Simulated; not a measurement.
# BeSe, BLYP: a self-consistent calculation at fixed positions

Program: an electronic-structure code (development build), plane waves with its own PAW datasets. The cell is a known structure type with other elements put in, at an estimated volume. It was generated, and needn't be a real material.

## Input

Lengths are in Å, energies in eV and positions fractional. Keys for the starting density, mixing and convergence are left out.

```yaml
crystal:
  lattice:
    - [0.0, 2.60063, 2.60063]
    - [2.60063, 0.0, 2.60063]
    - [2.60063, 2.60063, 0.0]
  atoms:
    - { symbol: Be, position: [0.0, 0.0, 0.0] }
    - { symbol: Se, position: [0.25, 0.25, 0.25] }
kpoints:
  mp_grid: { grid: [6, 6, 6], shift: [0.0, 0.0, 0.0] }
magnetization:
  spin_polarized: false
scf:
  occupations: { method: gaussian, width: 0.0119 }
  lower_state_search: "off"
hamiltonian:
  pseudopotentials: { kind: paw }
  xc: blyp
basis:
  ecutwfc: 420
```

## Result

- Free energy: -5574.8759 eV per cell, -2787.4380 eV per atom (its zero depends on the PAW datasets)
- Energy extrapolated to zero smearing: -5574.8759 eV per cell
- Valence electrons: 18
- k-points at the start of the run: 16
- Spin: not polarised

Electrons near each atom are the smooth valence density's integral over a sphere (radii in Å: Be 1.31, Se 1.40). The spheres may overlap, only waves up to 11 Å⁻¹ are summed, and the values aren't ionic charges.

| Atom | Electrons |
|---|---|
| Be 1 | 2.06 |
| Se 2 | 15.23 |

Long-wave Fourier components of the smooth valence density, as its integral over the cell times exp(-iG·r), in electrons:

| h k l | d, Å | Re | Im |
|---|---|---|---|
| 0 0 1 | 3.003 | 0.56 | -11.0 |
| 0 1 0 | 3.003 | 0.56 | -11.0 |
| 1 0 0 | 3.003 | 0.56 | -11.0 |
| 1 1 1 | 3.003 | 0.56 | 11.0 |
| 0 1 1 | 2.601 | -9.54 | 0.00 |
| 1 0 1 | 2.601 | -9.54 | 0.00 |
| 1 1 0 | 2.601 | -9.54 | 0.00 |
| 0 1 -1 | 1.839 | 7.12 | 0.00 |
| 1 0 -1 | 1.839 | 7.12 | 0.00 |
| 1 1 2 | 1.839 | 7.12 | 0.00 |
| 1 2 1 | 1.839 | 7.12 | 0.00 |
| 1 -1 0 | 1.839 | 7.12 | 0.00 |
| 2 1 1 | 1.839 | 7.12 | 0.00 |
| 0 1 2 | 1.568 | -0.10 | 5.88 |

This state isn't known to be the ground state.
